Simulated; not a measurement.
# Rh3Sc, r2SCAN: a self-consistent calculation at fixed positions

Program: an electronic-structure code (development build), plane waves with its own PAW datasets. The cell is a known structure type with other elements put in, at an estimated volume. It was generated, and needn't be a real material.

## Input

Lengths are in Å, energies in eV and positions fractional. Keys for the starting density, mixing and convergence are left out.

```yaml
crystal:
  lattice:
    - [3.89817176, 0.0, 0.0]
    - [0.0, 3.89817176, 0.0]
    - [0.0, 0.0, 3.89817176]
  atoms:
    - { symbol: Rh, position: [0.0, 0.5, 0.5] }
    - { symbol: Rh, position: [0.5, 0.0, 0.5] }
    - { symbol: Rh, position: [0.5, 0.5, 0.0] }
    - { symbol: Sc, position: [0.0, 0.0, 0.0] }
kpoints:
  mp_grid: { grid: [5, 5, 5], shift: [0.5, 0.5, 0.5] }
magnetization:
  spin_polarized: false
scf:
  occupations: { method: fermi_dirac, width: 0.0255 }
  lower_state_search: "off"
hamiltonian:
  pseudopotentials: { kind: paw }
  xc: r2scan
basis:
  ecutwfc: 500
```

## Result

- Free energy: -21389.0431 eV per cell, -5347.2608 eV per atom (its zero depends on the PAW datasets)
- Energy extrapolated to zero smearing: -21389.0387 eV per cell
- Valence electrons: 62
- k-points at the start of the run: 10
- Spin: not polarised

Electrons near each atom are the smooth valence density's integral over a sphere (radii in Å: Rh 1.40, Sc 1.40). The spheres may overlap, only waves up to 11 Å⁻¹ are summed, and the values aren't ionic charges.

| Atom | Electrons |
|---|---|
| Rh 1 | 16.41 |
| Rh 2 | 16.41 |
| Rh 3 | 16.41 |
| Sc 4 | 9.86 |

Long-wave Fourier components of the smooth valence density, as its integral over the cell times exp(-iG·r), in electrons:

| h k l | d, Å | Re | Im |
|---|---|---|---|
| 0 0 1 | 3.898 | -5.13 | 0.00 |
| 0 1 0 | 3.898 | -5.13 | 0.00 |
| 1 0 0 | 3.898 | -5.13 | 0.00 |
| 0 1 1 | 2.756 | -4.09 | 0.00 |
| 0 1 -1 | 2.756 | -4.09 | 0.00 |
| 1 0 1 | 2.756 | -4.09 | 0.00 |
| 1 0 -1 | 2.756 | -4.09 | 0.00 |
| 1 1 0 | 2.756 | -4.09 | 0.00 |
| 1 -1 0 | 2.756 | -4.09 | 0.00 |
| 1 1 1 | 2.251 | 28.3 | 0.00 |
| 1 1 -1 | 2.251 | 28.3 | 0.00 |
| 1 -1 1 | 2.251 | 28.3 | 0.00 |
| 1 -1 -1 | 2.251 | 28.3 | 0.00 |
| 0 0 2 | 1.949 | 23.1 | 0.00 |

This state isn't known to be the ground state.
